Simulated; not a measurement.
# Sc2O4Mn4W2Sn2, PBEsol: a self-consistent calculation at fixed positions

Program: an electronic-structure code (development build), plane waves with its own PAW datasets. The cell is a stack of two films. It was generated, and needn't be a real material.

## Input

Lengths are in Å, energies in eV and positions fractional. Keys for the starting density, mixing and convergence are left out.

```yaml
crystal:
  lattice:
    - [4.079374, -0.007001, -0.003379]
    - [2.033624, 3.531319, -0.002061]
    - [-0.011907, -0.00151, 14.381809]
  atoms:
    - { symbol: Sc, position: [0.341051, 0.417367, 0.067544] }
    - { symbol: Sc, position: [0.642869, 0.869747, 0.249905] }
    - { symbol: O, position: [0.627107, 0.810283, 0.123222] }
    - { symbol: O, position: [0.00451, 0.125612, 0.290425] }
    - { symbol: O, position: [0.008891, 0.134706, 0.04073] }
    - { symbol: O, position: [0.304874, 0.473992, 0.212542] }
    - { symbol: Mn, position: [0.76222, 0.255828, 0.54051], spin: 4.5 }
    - { symbol: Mn, position: [0.054873, 0.581815, 0.837057], spin: 4.5 }
    - { symbol: Mn, position: [0.10418, 0.544751, 0.376123], spin: 4.5 }
    - { symbol: Mn, position: [0.452184, 0.925169, 0.694688], spin: 4.5 }
    - { symbol: W, position: [0.43692, 0.941864, 0.454368], spin: 1.0 }
    - { symbol: W, position: [0.755123, 0.270145, 0.781571], spin: 1.0 }
    - { symbol: Sn, position: [0.08661, 0.58312, 0.621305] }
    - { symbol: Sn, position: [0.430855, 0.961698, 0.914586] }
kpoints:
  mp_grid: { grid: [5, 5, 2], shift: [0.0, 0.5, 0.5] }
magnetization:
  spin_polarized: true
scf:
  occupations: { method: fermi_dirac }
hamiltonian:
  pseudopotentials: { kind: paw }
  xc: pbesol
basis:
  ecutwfc: 420
```

## Result

- Free energy: -54350.6654 eV per cell, -3882.1904 eV per atom (its zero depends on the PAW datasets)
- Energy extrapolated to zero smearing: -54350.5072 eV per cell
- Valence electrons: 162
- k-points at the start of the run: 25
- Spin: collinear
- Total spin moment of the cell: about 8.1 μB

Electrons near each atom are the smooth valence density's integral over a sphere (radii in Å: Sc 1.40, O 0.95, Mn 1.40, W 1.40, Sn 1.40). The spheres may overlap, only waves up to 11 Å⁻¹ are summed, and the values aren't ionic charges. The spin moments are the program's own, from other spheres that don't overlap.

| Atom | Electrons | Spin moment, μB |
|---|---|---|
| Sc 1 | 9.53 | 0.00 |
| Sc 2 | 10.09 | -0.01 |
| O 3 | 5.63 | 0.02 |
| O 4 | 5.46 | 0.04 |
| O 5 | 5.50 | 0.02 |
| O 6 | 5.57 | 0.04 |
| Mn 7 | 14.57 | 2.78 |
| Mn 8 | 15.10 | 1.08 |
| Mn 9 | 14.43 | 2.81 |
| Mn 10 | 14.68 | 2.59 |
| W 11 | 12.34 | -0.79 |
| W 12 | 12.53 | -0.30 |
| Sn 13 | 12.58 | -0.03 |
| Sn 14 | 12.44 | -0.02 |

Long-wave Fourier components of the smooth valence density, as its integral over the cell times exp(-iG·r), in electrons:

| h k l | d, Å | Re | Im |
|---|---|---|---|
| 0 0 1 | 14.382 | -10.9 | 13.3 |
| 0 0 2 | 7.191 | -7.59 | 4.79 |
| 0 0 3 | 4.794 | -5.70 | -2.87 |
| 0 0 4 | 3.595 | -5.32 | -10.4 |
| 1 0 0 | 3.539 | -1.95 | -7.89 |
| 0 1 0 | 3.535 | -0.83 | 2.13 |
| 1 1 0 | 3.528 | -24.6 | 6.78 |
| 1 0 -1 | 3.437 | -1.64 | -6.70 |
| 1 0 1 | 3.435 | -10.1 | -5.47 |
| 0 1 -1 | 3.433 | -0.10 | -0.11 |
| 0 1 1 | 3.433 | 4.08 | 2.33 |
| 1 1 -1 | 3.428 | -9.37 | -2.08 |
| 1 1 1 | 3.425 | 2.94 | 1.72 |
| 1 0 -2 | 3.177 | -9.59 | -15.5 |

This state isn't known to be the ground state.
